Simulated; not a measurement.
# O4In2Ag2, r2SCAN: a self-consistent calculation at fixed positions

Program: an electronic-structure code (development build), plane waves with its own PAW datasets. The cell matches entry 1509396 of the Crystallography Open Database, at 0.977 times its volume per atom.

## Input

Lengths are in Å, energies in eV and positions fractional. Keys for the starting density, mixing and convergence are left out.

```yaml
crystal:
  lattice:
    - [1.663263, 2.880853, 0.0]
    - [-1.663263, 2.880853, 0.0]
    - [0.0, 0.0, 12.593774]
  atoms:
    - { symbol: O, position: [0.3333, 0.3334, 0.0851] }
    - { symbol: O, position: [0.6666, 0.6667, 0.5851] }
    - { symbol: O, position: [0.3333, 0.3334, 0.4149] }
    - { symbol: O, position: [0.6667, 0.6667, 0.9149] }
    - { symbol: In, position: [0.0, 0.0, 0.0] }
    - { symbol: In, position: [0.0, 0.0, 0.5] }
    - { symbol: Ag, position: [0.3333, 0.3334, 0.25] }
    - { symbol: Ag, position: [0.6666, 0.6667, 0.75] }
kpoints:
  mp_grid: { grid: [6, 6, 2], shift: [0.0, 0.0, 0.0] }
magnetization:
  spin_polarized: false
scf:
  occupations: { method: fermi_dirac, width: 0.0314 }
  lower_state_search: "off"
hamiltonian:
  pseudopotentials: { kind: paw }
  xc: r2scan
basis:
  ecutwfc: 500
```

## Result

- Free energy: -28705.3673 eV per cell, -3588.1709 eV per atom (its zero depends on the PAW datasets)
- Energy extrapolated to zero smearing: -28705.3673 eV per cell
- Valence electrons: 88
- k-points at the start of the run: 40
- Spin: not polarised

Electrons near each atom are the smooth valence density's integral over a sphere (radii in Å: O 0.95, In 1.40, Ag 1.40). The spheres may overlap, only waves up to 11 Å⁻¹ are summed, and the values aren't ionic charges.

| Atom | Electrons |
|---|---|
| O 1 | 5.70 |
| O 2 | 5.70 |
| O 3 | 5.70 |
| O 4 | 5.70 |
| In 5 | 11.55 |
| In 6 | 11.55 |
| Ag 7 | 18.10 |
| Ag 8 | 18.10 |

Long-wave Fourier components of the smooth valence density, as the integral over the cell of the density times exp(-iG·r), in electrons:

| h k l | d, Å | Re | Im |
|---|---|---|---|
| 0 0 2 | 6.297 | -1.09 | 0.00 |
| 0 0 4 | 3.148 | 31.9 | 0.00 |
| 0 1 0 | 2.881 | -6.53 | 0.01 |
| 1 0 0 | 2.881 | -6.52 | -0.01 |
| 1 1 0 | 2.881 | -6.52 | 0.00 |
| 0 1 1 | 2.808 | -28.4 | 0.01 |
| 0 1 -1 | 2.808 | 28.4 | -0.01 |
| 1 0 1 | 2.808 | -28.4 | -0.01 |
| 1 0 -1 | 2.808 | 28.4 | 0.01 |
| 1 1 1 | 2.808 | 28.4 | 0.00 |
| 1 1 -1 | 2.808 | -28.4 | 0.00 |
| 0 1 2 | 2.620 | 20.7 | 0.00 |
| 0 1 -2 | 2.620 | 20.7 | 0.00 |
| 1 0 2 | 2.620 | 20.7 | 0.00 |

This state isn't known to be the ground state.
